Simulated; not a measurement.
# Ni2F, a composed functional: a self-consistent calculation at fixed positions

Program: an electronic-structure code (development build), plane waves with its own PAW datasets. The cell is a known structure type with other elements put in, at an estimated volume. It was generated, and needn't be a real material.

## Input

Lengths are in Å, energies in eV and positions fractional. Keys for the starting density, mixing and convergence are left out.

```yaml
crystal:
  lattice:
    - [1.434412, 2.484471, 0.0]
    - [-1.434412, 2.484471, 0.0]
    - [0.0, -1.656314, 4.266835]
  atoms:
    - { symbol: Ni, position: [0.256, 0.256, 0.768], spin: 2.0 }
    - { symbol: Ni, position: [0.744, 0.744, 0.232], spin: -2.0 }
    - { symbol: F, position: [0.0, 0.0, 0.0] }
kpoints:
  mp_grid: { grid: [7, 7, 4], shift: [0, 0, 0] }
magnetization:
  spin_polarized: true
scf:
  occupations: { method: fermi_dirac }
hamiltonian:
  pseudopotentials: { kind: paw }
  xc: { exchange: pbe, correlation: pbe, exx: { coeff: 0.136 } }
basis:
  ecutwfc: 420
```

## Result

- Free energy: -12481.2598 eV per cell, -4160.4199 eV per atom (its zero depends on the PAW datasets)
- Energy extrapolated to zero smearing: -12481.2520 eV per cell
- Valence electrons: 43
- k-points at the start of the run: 60
- Spin: collinear
- Total spin moment of the cell: about 0.0 μB

Electrons near each atom are the smooth valence density's integral over a sphere (radii in Å: Ni 1.38, F 0.96). The spheres may overlap, only waves up to 11 Å⁻¹ are summed, and the values aren't ionic charges. The spin moments are the program's own, from other spheres that don't overlap.

| Atom | Electrons | Spin moment, μB |
|---|---|---|
| Ni 1 | 17.93 | 0.95 |
| Ni 2 | 17.93 | -0.95 |
| F 3 | 6.96 | 0.00 |

Long-wave Fourier components of the smooth valence density, as its integral over the cell times exp(-iG·r), in electrons:

| h k l | d, Å | Re | Im |
|---|---|---|---|
| 0 0 1 | 4.267 | 9.40 | 0.00 |
| 0 1 0 | 2.439 | 3.76 | 0.00 |
| 1 0 0 | 2.439 | 3.76 | 0.00 |
| 1 1 -1 | 2.439 | 3.72 | 0.00 |
| 0 1 -1 | 2.316 | -19.0 | 0.00 |
| 1 0 -1 | 2.316 | -19.0 | 0.00 |
| 1 1 0 | 2.316 | -18.9 | 0.00 |
| 0 0 2 | 2.133 | -17.4 | 0.00 |
| 0 1 1 | 1.962 | 24.4 | 0.00 |
| 1 0 1 | 1.962 | 24.4 | 0.00 |
| 1 1 -2 | 1.962 | 24.7 | 0.00 |
| 0 1 -2 | 1.783 | -0.16 | 0.00 |
| 1 0 -2 | 1.783 | -0.16 | 0.00 |
| 1 1 1 | 1.783 | -0.08 | 0.00 |

This state isn't known to be the ground state.
